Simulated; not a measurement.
# Tb2Sb2, r2SCAN +U: a self-consistent calculation at fixed positions

Program: an electronic-structure code (development build), plane waves with its own PAW datasets. The cell is a known structure type with other elements put in, at an estimated volume. It was generated, and needn't be a real material.

## Input

Lengths are in Å, energies in eV and positions fractional. Keys for the starting density, mixing and convergence are left out.

```yaml
crystal:
  lattice:
    - [6.08362426, 3.04181213, 3.04181213]
    - [3.04181213, 6.08362426, 3.04181213]
    - [3.04181213, 3.04181213, 6.08362426]
  atoms:
    - { symbol: Tb, position: [0.0, 0.0, 0.0], spin: 6.0 }
    - { symbol: Tb, position: [0.5, 0.5, 0.5], spin: -6.0 }
    - { symbol: Sb, position: [0.25, 0.25, 0.25] }
    - { symbol: Sb, position: [0.75, 0.75, 0.75] }
kpoints:
  mp_grid: { grid: [5, 5, 5], shift: [0.5, 0.5, 0.5] }
magnetization:
  spin_polarized: true
scf:
  occupations: { method: fermi_dirac }
hamiltonian:
  pseudopotentials: { kind: paw }
  xc: r2scan
  hubbard:
    projectors: all-electron-ortho-atomic
    sites: [{ species: Tb, l: f, u_eff: 6.61 }]
basis:
  ecutwfc: 500
```

## Result

- Free energy: -32917.0287 eV per cell, -8229.2572 eV per atom (its zero depends on the PAW datasets)
- Energy extrapolated to zero smearing: -32917.0198 eV per cell
- Valence electrons: 68
- k-points at the start of the run: 19
- Spin: collinear
- Total spin moment of the cell: about 0.0 μB

Electrons near each atom are the smooth valence density's integral over a sphere (radii in Å: Tb 1.40, Sb 1.40). The spheres may overlap, only waves up to 11 Å⁻¹ are summed, and the values aren't ionic charges. The spin moments are the program's own, from other spheres that don't overlap.

| Atom | Electrons | Spin moment, μB |
|---|---|---|
| Tb 1 | 16.68 | 6.11 |
| Tb 2 | 16.68 | -6.11 |
| Sb 3 | 13.39 | 0.00 |
| Sb 4 | 13.39 | 0.00 |

Long-wave Fourier components of the smooth valence density, as its integral over the cell times exp(-iG·r), in electrons:

| h k l | d, Å | Re | Im |
|---|---|---|---|
| 0 1 1 | 3.512 | 5.33 | 0.00 |
| 1 0 1 | 3.512 | 5.33 | 0.00 |
| 1 1 0 | 3.512 | 5.33 | 0.00 |
| 2 2 2 | 3.512 | 5.33 | 0.00 |
| 1 2 1 | 3.042 | 41.2 | 0.00 |
| 1 1 2 | 3.042 | 41.2 | 0.00 |
| 2 1 1 | 3.042 | 41.2 | 0.00 |
| 1 -1 0 | 2.151 | 29.3 | 0.00 |
| 0 1 -1 | 2.151 | 29.3 | 0.00 |
| 1 0 -1 | 2.151 | 29.3 | 0.00 |
| 2 3 3 | 2.151 | 29.3 | 0.00 |
| 3 3 2 | 2.151 | 29.3 | 0.00 |
| 3 2 3 | 2.151 | 29.3 | 0.00 |
| 0 2 0 | 1.834 | 3.11 | 0.00 |

This state isn't known to be the ground state. An open f shell has many self-consistent states, and a run often ends in a higher one.
